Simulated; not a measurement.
# SmPt, LDA with spin-orbit coupling: a self-consistent calculation at fixed positions

Program: an electronic-structure code (development build), plane waves with its own PAW datasets. The cell is a known structure type with other elements put in, at an estimated volume. It was generated, and needn't be a real material.

## Input

Lengths are in Å, energies in eV and positions fractional. Keys for the starting density, mixing and convergence are left out.

```yaml
crystal:
  lattice:
    - [1.81702756, 3.14718119, 0.0]
    - [-1.81702756, 3.14718119, 0.0]
    - [0.0, 0.0, 3.5491427]
  atoms:
    - { symbol: Sm, position: [0.0, 0.0, 0.0], spin: 5, spin_axis: [0.5, 0.86603, 0.0] }
    - { symbol: Pt, position: [0.66667, 0.66666, 0.5] }
kpoints:
  mp_grid: { grid: [6, 6, 5], shift: [0.0, 0.0, 0.0] }
magnetization:
  noncollinear: true
  spin_orbit: true
scf:
  occupations: { method: fermi_dirac, width: 0.0314 }
hamiltonian:
  pseudopotentials: { kind: paw_fr }
  xc: lda
basis:
  ecutwfc: 420
```

## Result

- Free energy: -20335.8693 eV per cell, -10167.9347 eV per atom (its zero depends on the PAW datasets)
- Energy extrapolated to zero smearing: -20335.8526 eV per cell
- Valence electrons: 34
- k-points at the start of the run: 180
- Spin: spinor wavefunctions
- Total spin moment of the cell: about (2.9, 5.0, 0.0) μB

Electrons near each atom are the smooth valence density's integral over a sphere (radii in Å: Sm 1.40, Pt 1.40). The spheres may overlap, only waves up to 11 Å⁻¹ are summed, and the values aren't ionic charges. The spin moments are the program's own, under a smooth weight round each atom that overlaps its neighbours', so an atom can show some of a neighbour's spin and they needn't add up to the total.

| Atom | Electrons | Spin moment (x, y, z), μB |
|---|---|---|
| Sm 1 | 14.13 | 2.56, 4.44, 0.00 |
| Pt 2 | 17.23 | 0.01, 0.02, 0.00 |

Long-wave Fourier components of the smooth valence density, as its integral over the cell times exp(-iG·r), in electrons:

| h k l | d, Å | Re | Im |
|---|---|---|---|
| 0 0 1 | 3.549 | -2.45 | 0.00 |
| 0 1 0 | 3.147 | 3.49 | 9.85 |
| 1 0 0 | 3.147 | 3.49 | 9.86 |
| 1 1 0 | 3.147 | 3.49 | -9.86 |
| 0 1 1 | 2.355 | 10.7 | -7.07 |
| 0 1 -1 | 2.355 | 10.7 | -7.07 |
| 1 0 1 | 2.355 | 10.7 | -7.07 |
| 1 0 -1 | 2.355 | 10.7 | -7.07 |
| 1 1 1 | 2.355 | 10.7 | 7.07 |
| 1 1 -1 | 2.355 | 10.7 | 7.07 |
| 1 -1 0 | 1.817 | 9.51 | 0.00 |
| 1 2 0 | 1.817 | 9.51 | 0.00 |
| 2 1 0 | 1.817 | 9.51 | 0.00 |
| 0 0 2 | 1.775 | 9.01 | 0.00 |

This state isn't known to be the ground state. An open f shell has many self-consistent states, and a run often ends in a higher one.
